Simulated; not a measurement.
# MoO3Y, r2SCAN: a self-consistent calculation at fixed positions

Program: an electronic-structure code (development build), plane waves with its own PAW datasets. The cell is a known structure type with other elements put in, at an estimated volume. It was generated, and needn't be a real material.

## Input

Lengths are in Å, energies in eV and positions fractional. Keys for the starting density, mixing and convergence are left out.

```yaml
crystal:
  lattice:
    - [4.2610105, 0.0, 0.0]
    - [0.0, 4.2610105, 0.0]
    - [0.0, 0.0, 4.2610105]
  atoms:
    - { symbol: Mo, position: [0.0, 0.0, 0.0], spin: 3.0 }
    - { symbol: O, position: [0.5, 0.0, 0.0] }
    - { symbol: O, position: [0.0, 0.5, 0.0] }
    - { symbol: O, position: [0.0, 0.0, 0.5] }
    - { symbol: "Y", position: [0.5, 0.5, 0.5] }
kpoints:
  mp_grid: { grid: [4, 4, 4], shift: [0.5, 0.5, 0.5] }
magnetization:
  spin_polarized: true
scf:
  occupations: { method: fermi_dirac }
hamiltonian:
  pseudopotentials: { kind: paw }
  xc: r2scan
basis:
  ecutwfc: 500
```

## Result

- Free energy: -10535.4125 eV per cell, -2107.0825 eV per atom (its zero depends on the PAW datasets)
- Energy extrapolated to zero smearing: -10535.3869 eV per cell
- Valence electrons: 43
- k-points at the start of the run: 4
- Spin: collinear
- Total spin moment of the cell: about 2.9 μB

Electrons near each atom are the smooth valence density's integral over a sphere (radii in Å: Mo 1.40, O 0.95, Y 1.40). The spheres may overlap, only waves up to 11 Å⁻¹ are summed, and the values aren't ionic charges. The spin moments are the program's own, from other spheres that don't overlap.

| Atom | Electrons | Spin moment, μB |
|---|---|---|
| Mo 1 | 12.63 | 1.59 |
| O 2 | 5.65 | 0.07 |
| O 3 | 5.65 | 0.07 |
| O 4 | 5.65 | 0.07 |
| Y 5 | 8.41 | 0.14 |

Long-wave Fourier components of the smooth valence density, as its integral over the cell times exp(-iG·r), in electrons:

| h k l | d, Å | Re | Im |
|---|---|---|---|
| 0 0 1 | 4.261 | 8.37 | 0.00 |
| 0 1 0 | 4.261 | 8.37 | 0.00 |
| 1 0 0 | 4.261 | 8.37 | 0.00 |
| 0 1 1 | 3.013 | 8.24 | 0.00 |
| 0 1 -1 | 3.013 | 8.24 | 0.00 |
| 1 0 1 | 3.013 | 8.24 | 0.00 |
| 1 0 -1 | 3.013 | 8.24 | 0.00 |
| 1 1 0 | 3.013 | 8.24 | 0.00 |
| 1 -1 0 | 3.013 | 8.24 | 0.00 |
| 1 1 1 | 2.460 | -9.48 | 0.00 |
| 1 1 -1 | 2.460 | -9.48 | 0.00 |
| 1 -1 1 | 2.460 | -9.48 | 0.00 |
| 1 -1 -1 | 2.460 | -9.48 | 0.00 |
| 0 0 2 | 2.131 | 17.9 | 0.00 |

This state isn't known to be the ground state.
